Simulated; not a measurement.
# Li3TbHg2, a composed functional: a self-consistent calculation at fixed positions

Program: an electronic-structure code (development build), plane waves with its own PAW datasets. The cell is a known structure type with other elements put in, at an estimated volume. It was generated, and needn't be a real material.

## Input

Lengths are in Å, energies in eV and positions fractional. Keys for the starting density, mixing and convergence are left out.

```yaml
crystal:
  lattice:
    - [4.434121, 0.0, 0.0]
    - [-2.21706, 3.840065, 0.0]
    - [0.0, 0.0, 7.019963]
  atoms:
    - { symbol: Li, position: [0.3333, 0.6667, 0.647] }
    - { symbol: Li, position: [0.6667, 0.3333, 0.353] }
    - { symbol: Li, position: [0.0, 0.0, 0.5] }
    - { symbol: Tb, position: [0.0, 0.0, 0.0] }
    - { symbol: Hg, position: [0.3333, 0.6667, 0.24492] }
    - { symbol: Hg, position: [0.6667, 0.3333, 0.75508] }
kpoints:
  mp_grid: { grid: [3, 3, 2], shift: [0, 0, 0] }
magnetization:
  spin_polarized: false
scf:
  occupations: { method: cold, width: 0.1227 }
hamiltonian:
  pseudopotentials: { kind: paw }
  xc:
    exchange: pbe
    correlation: pbe
    exx: { coeff: 0.426, omega: 0.195 }
basis:
  ecutwfc: 420
```

## Result

The hybrid ran on the mesh above. Its free energy and density were then corrected to a 5×5×3 mesh, by adding the change that a PBE run showed between the two meshes.

- Free energy: -38193.7227 eV per cell, -6365.6204 eV per atom (its zero depends on the PAW datasets)
- Valence electrons: 68
- k-points at the start of the run: 8
- Spin: not polarised

Electrons near each atom are the smooth valence density's integral over a sphere (radii in Å: Li 1.40, Tb 1.40, Hg 1.40). The spheres may overlap, only waves up to 11 Å⁻¹ are summed, and the values aren't ionic charges.

| Atom | Electrons |
|---|---|
| Li 1 | 2.84 |
| Li 2 | 2.84 |
| Li 3 | 2.67 |
| Tb 4 | 16.51 |
| Hg 5 | 18.72 |
| Hg 6 | 18.72 |

Long-wave Fourier components of the smooth valence density, as its integral over the cell times exp(-iG·r), in electrons:

| h k l | d, Å | Re | Im |
|---|---|---|---|
| 0 0 1 | 7.020 | 12.2 | 0.00 |
| 0 1 0 | 3.840 | -1.43 | 0.00 |
| 1 0 0 | 3.840 | -1.43 | 0.00 |
| 1 -1 0 | 3.840 | -1.44 | 0.00 |
| 0 0 2 | 3.510 | -14.5 | 0.00 |
| 0 1 1 | 3.369 | 32.0 | 0.00 |
| 0 1 -1 | 3.369 | -9.81 | 0.00 |
| 1 0 1 | 3.369 | -9.81 | 0.00 |
| 1 0 -1 | 3.369 | 32.0 | 0.00 |
| 1 -1 1 | 3.369 | 32.0 | 0.00 |
| 1 -1 -1 | 3.369 | -9.79 | 0.00 |
| 0 1 2 | 2.591 | 27.0 | 0.00 |
| 0 1 -2 | 2.591 | 19.0 | 0.00 |
| 1 0 2 | 2.591 | 19.0 | 0.00 |

This state isn't known to be the ground state.
